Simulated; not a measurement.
# I2O6, a composed functional: a self-consistent calculation at fixed positions

Program: an electronic-structure code (development build), plane waves with its own PAW datasets. The cell is a known structure type with other elements put in, at an estimated volume. It was generated, and needn't be a real material.

## Input

Lengths are in Å, energies in eV and positions fractional. Keys for the starting density, mixing and convergence are left out.

```yaml
crystal:
  lattice:
    - [3.052306, 5.286744, 0.0]
    - [-3.052306, 5.286744, 0.0]
    - [-3.052306, 1.762244, 5.221939]
  atoms:
    - { symbol: I, position: [0.0, 0.0, 0.0] }
    - { symbol: I, position: [0.5, 0.0, 0.5] }
    - { symbol: O, position: [0.1622, 0.0878, 0.25] }
    - { symbol: O, position: [0.75, 0.9122, 0.25] }
    - { symbol: O, position: [0.3378, 0.5, 0.25] }
    - { symbol: O, position: [0.8378, 0.9122, 0.75] }
    - { symbol: O, position: [0.25, 0.0878, 0.75] }
    - { symbol: O, position: [0.6622, 0.5, 0.75] }
kpoints:
  mp_grid: { grid: [4, 4, 4], shift: [0.0, 0.0, 0.0] }
magnetization:
  spin_polarized: false
scf:
  occupations: { method: fermi_dirac, width: 0.0633 }
  lower_state_search: "off"
hamiltonian:
  pseudopotentials: { kind: paw }
  xc: { exchange: { slater: 0.54, rpbe: 0.46 }, correlation: pbe }
basis:
  ecutwfc: 420
```

## Result

- Free energy: -18123.3338 eV per cell, -2265.4167 eV per atom (its zero depends on the PAW datasets)
- Energy extrapolated to zero smearing: -18123.2494 eV per cell
- Valence electrons: 70
- k-points at the start of the run: 13
- Spin: not polarised

Electrons near each atom are the smooth valence density's integral over a sphere (radii in Å: I 1.40, O 0.95). The spheres may overlap, only waves up to 11 Å⁻¹ are summed, and the values aren't ionic charges.

| Atom | Electrons |
|---|---|
| I 1 | 14.64 |
| I 2 | 14.64 |
| O 3 | 5.36 |
| O 4 | 5.36 |
| O 5 | 5.36 |
| O 6 | 5.36 |
| O 7 | 5.36 |
| O 8 | 5.36 |

Long-wave Fourier components of the smooth valence density, as its integral over the cell times exp(-iG·r), in electrons:

| h k l | d, Å | Re | Im |
|---|---|---|---|
| 0 1 0 | 4.382 | 32.1 | 0.00 |
| 1 0 -1 | 4.382 | 32.1 | 0.00 |
| 1 1 1 | 4.382 | 32.1 | 0.00 |
| 0 1 2 | 3.147 | 13.9 | 0.00 |
| 1 0 1 | 3.147 | 13.9 | 0.00 |
| 1 1 -1 | 3.147 | 13.9 | 0.00 |
| 1 -1 -1 | 3.052 | 8.85 | 0.00 |
| 1 2 1 | 3.052 | 8.85 | 0.00 |
| 2 1 0 | 3.052 | 8.85 | 0.00 |
| 1 2 0 | 2.635 | -15.3 | 0.00 |
| 1 2 2 | 2.635 | 15.3 | 0.00 |
| 1 -1 0 | 2.635 | 15.3 | 0.00 |
| 1 -1 -2 | 2.635 | -15.3 | 0.00 |
| 2 1 -1 | 2.635 | 15.3 | 0.00 |

This state isn't known to be the ground state.
